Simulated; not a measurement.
# K2BrO2, r2SCAN: a self-consistent calculation at fixed positions

Program: an electronic-structure code (development build), plane waves with its own PAW datasets. The cell is a known structure type with other elements put in, then strained and with its atoms displaced. It was generated, and needn't be a real material.

## Input

Lengths are in Å, energies in eV and positions fractional. Keys for the starting density, mixing and convergence are left out.

```yaml
crystal:
  lattice:
    - [0.02133, 4.116919, -0.009133]
    - [4.332315, 0.02133, 0.052683]
    - [2.091268, 2.083957, -6.572868]
  atoms:
    - { symbol: K, position: [0.662688, 0.673286, 0.673843] }
    - { symbol: K, position: [0.320712, 0.333456, 0.313892] }
    - { symbol: Br, position: [0.038901, 0.005249, 0.994612] }
    - { symbol: O, position: [0.865118, 0.864141, 0.267813] }
    - { symbol: O, position: [0.116387, 0.131879, 0.727958] }
kpoints:
  mp_grid: { grid: [5, 4, 3], shift: [0.5, 0.5, 0.0] }
magnetization:
  spin_polarized: false
scf:
  occupations: { method: gaussian, width: 0.1099 }
  lower_state_search: "off"
hamiltonian:
  pseudopotentials: { kind: paw }
  xc: r2scan
basis:
  ecutwfc: 500
```

## Result

- Free energy: -7013.8524 eV per cell, -1402.7705 eV per atom (its zero depends on the PAW datasets)
- Energy extrapolated to zero smearing: -7013.8338 eV per cell
- Valence electrons: 37
- k-points at the start of the run: 30
- Spin: not polarised

Electrons near each atom are the smooth valence density's integral over a sphere (radii in Å: K 1.40, Br 1.40, O 0.95). The spheres may overlap, only waves up to 11 Å⁻¹ are summed, and the values aren't ionic charges.

| Atom | Electrons |
|---|---|
| K 1 | 7.82 |
| K 2 | 7.82 |
| Br 3 | 6.93 |
| O 4 | 5.65 |
| O 5 | 5.68 |

Long-wave Fourier components of the smooth valence density, as its integral over the cell times exp(-iG·r), in electrons:

| h k l | d, Å | Re | Im |
|---|---|---|---|
| 0 0 1 | 6.593 | -2.26 | -0.09 |
| 0 1 0 | 4.146 | 5.18 | 0.08 |
| 0 1 1 | 4.085 | 3.68 | 0.05 |
| 1 0 1 | 3.935 | 3.07 | -1.08 |
| 1 0 0 | 3.925 | 5.37 | -0.87 |
| 0 0 2 | 3.296 | -13.0 | -0.56 |
| 0 1 -1 | 3.125 | 5.66 | -0.82 |
| 0 1 2 | 3.047 | 5.21 | 0.35 |
| 1 0 2 | 3.012 | 4.78 | 0.05 |
| 1 1 1 | 2.999 | 21.5 | 0.82 |
| 1 0 -1 | 2.998 | 5.50 | -1.01 |
| 1 -1 0 | 2.969 | 21.4 | 0.61 |
| 1 1 0 | 2.744 | -3.49 | -0.83 |
| 1 -1 1 | 2.728 | -3.29 | -0.93 |

This state isn't known to be the ground state.
